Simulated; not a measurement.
# PdSe2, a composed functional: a self-consistent calculation at fixed positions

Program: an electronic-structure code (development build), plane waves with its own PAW datasets. The cell is a known structure type with other elements put in, at an estimated volume. It was generated, and needn't be a real material.

## Input

Lengths are in Å, energies in eV and positions fractional. Keys for the starting density, mixing and convergence are left out.

```yaml
crystal:
  lattice:
    - [1.873693, 3.245331, 0.0]
    - [-1.873693, 3.245331, 0.0]
    - [0.0, 0.0, 4.76145]
  atoms:
    - { symbol: Pd, position: [0.0, 0.0, 0.0] }
    - { symbol: Se, position: [0.3333, 0.3334, 0.25] }
    - { symbol: Se, position: [0.6667, 0.6666, 0.75] }
kpoints:
  mp_grid: { grid: [6, 6, 4], shift: [0.0, 0.0, 0.5] }
magnetization:
  spin_polarized: false
scf:
  occupations: { method: fermi_dirac, width: 0.0907 }
  lower_state_search: "off"
hamiltonian:
  pseudopotentials: { kind: paw }
  xc:
    exchange: { pbe: { weight: 1.0, kappa: 1.078, mu: 0.1832 } }
    correlation: pbesol
basis:
  ecutwfc: 420
```

## Result

- Free energy: -17874.9414 eV per cell, -5958.3138 eV per atom (its zero depends on the PAW datasets)
- Energy extrapolated to zero smearing: -17874.9271 eV per cell
- Valence electrons: 50
- k-points at the start of the run: 42
- Spin: not polarised

Electrons near each atom are the smooth valence density's integral over a sphere (radii in Å: Pd 1.40, Se 1.40). The spheres may overlap, only waves up to 11 Å⁻¹ are summed, and the values aren't ionic charges.

| Atom | Electrons |
|---|---|
| Pd 1 | 17.62 |
| Se 2 | 15.10 |
| Se 3 | 15.10 |

Long-wave Fourier components of the smooth valence density, as the integral over the cell of the density times exp(-iG·r), in electrons:

| h k l | d, Å | Re | Im |
|---|---|---|---|
| 0 0 1 | 4.761 | 14.9 | 0.00 |
| 0 1 0 | 3.245 | 0.93 | 0.00 |
| 1 0 0 | 3.245 | 0.95 | 0.00 |
| 1 1 0 | 3.245 | 0.95 | 0.00 |
| 0 1 1 | 2.682 | -6.85 | 0.00 |
| 0 1 -1 | 2.682 | 27.9 | 0.00 |
| 1 0 1 | 2.682 | -6.86 | 0.00 |
| 1 0 -1 | 2.682 | 27.9 | 0.00 |
| 1 1 1 | 2.682 | 27.9 | 0.00 |
| 1 1 -1 | 2.682 | -6.86 | 0.00 |
| 0 0 2 | 2.381 | -8.98 | 0.00 |
| 0 1 2 | 1.920 | 14.4 | 0.00 |
| 0 1 -2 | 1.920 | 14.3 | 0.00 |
| 1 0 2 | 1.920 | 14.4 | 0.00 |

This state isn't known to be the ground state.
